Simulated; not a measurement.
# Be2Co2, PBE: a self-consistent calculation at fixed positions

Program: an electronic-structure code (development build), plane waves with its own PAW datasets. The cell is strained, with displaced atoms. It was generated, and needn't be a real material.

## Input

Lengths are in Å, energies in eV and positions fractional. Keys for the starting density, mixing and convergence are left out.

```yaml
crystal:
  lattice:
    - [5.479381, -0.068545, 0.136803]
    - [-0.034273, 2.590782, -0.026013]
    - [0.068401, -0.026013, 2.719533]
  atoms:
    - { symbol: Be, position: [0.985759, 0.010839, 0.047902] }
    - { symbol: Be, position: [0.518937, 0.032744, 0.907404] }
    - { symbol: Co, position: [0.261884, 0.515762, 0.482149] }
    - { symbol: Co, position: [0.765345, 0.487657, 0.490229] }
kpoints:
  mp_grid: { grid: [4, 7, 7], shift: [0.5, 0.0, 0.0] }
magnetization:
  spin_polarized: false
scf:
  occupations: { method: fermi_dirac }
  lower_state_search: "off"
hamiltonian:
  pseudopotentials: { kind: paw }
  xc: pbe
basis:
  ecutwfc: 420
```

## Result

- Free energy: -10438.4410 eV per cell, -2609.6103 eV per atom (its zero depends on the PAW datasets)
- Energy extrapolated to zero smearing: -10438.3693 eV per cell
- Valence electrons: 38
- k-points at the start of the run: 98
- Spin: not polarised

Electrons near each atom are the smooth valence density's integral over a sphere (radii in Å: Be 1.31, Co 1.39). The spheres may overlap, only waves up to 11 Å⁻¹ are summed, and the values aren't ionic charges.

| Atom | Electrons |
|---|---|
| Be 1 | 2.46 |
| Be 2 | 2.40 |
| Co 3 | 16.83 |
| Co 4 | 17.11 |

Long-wave Fourier components of the smooth valence density, as its integral over the cell times exp(-iG·r), in electrons:

| h k l | d, Å | Re | Im |
|---|---|---|---|
| 1 0 0 | 5.473 | 0.34 | 0.28 |
| 2 0 0 | 2.736 | -22.7 | 4.08 |
| 0 0 1 | 2.717 | -23.0 | -1.95 |
| 0 1 0 | 2.590 | -22.3 | 0.12 |
| 1 0 1 | 2.483 | -0.78 | -0.27 |
| 1 0 -1 | 2.386 | 0.36 | 0.27 |
| 1 -1 0 | 2.364 | -2.16 | 0.18 |
| 1 1 0 | 2.319 | 1.68 | -0.07 |
| 2 0 1 | 1.978 | 18.9 | -1.57 |
| 2 -1 0 | 1.905 | 17.9 | -2.88 |
| 0 1 -1 | 1.892 | 17.9 | -1.76 |
| 2 0 -1 | 1.882 | 17.4 | -4.59 |
| 2 1 0 | 1.858 | 17.5 | -3.21 |
| 0 1 1 | 1.857 | 17.7 | 1.35 |

This state isn't known to be the ground state.
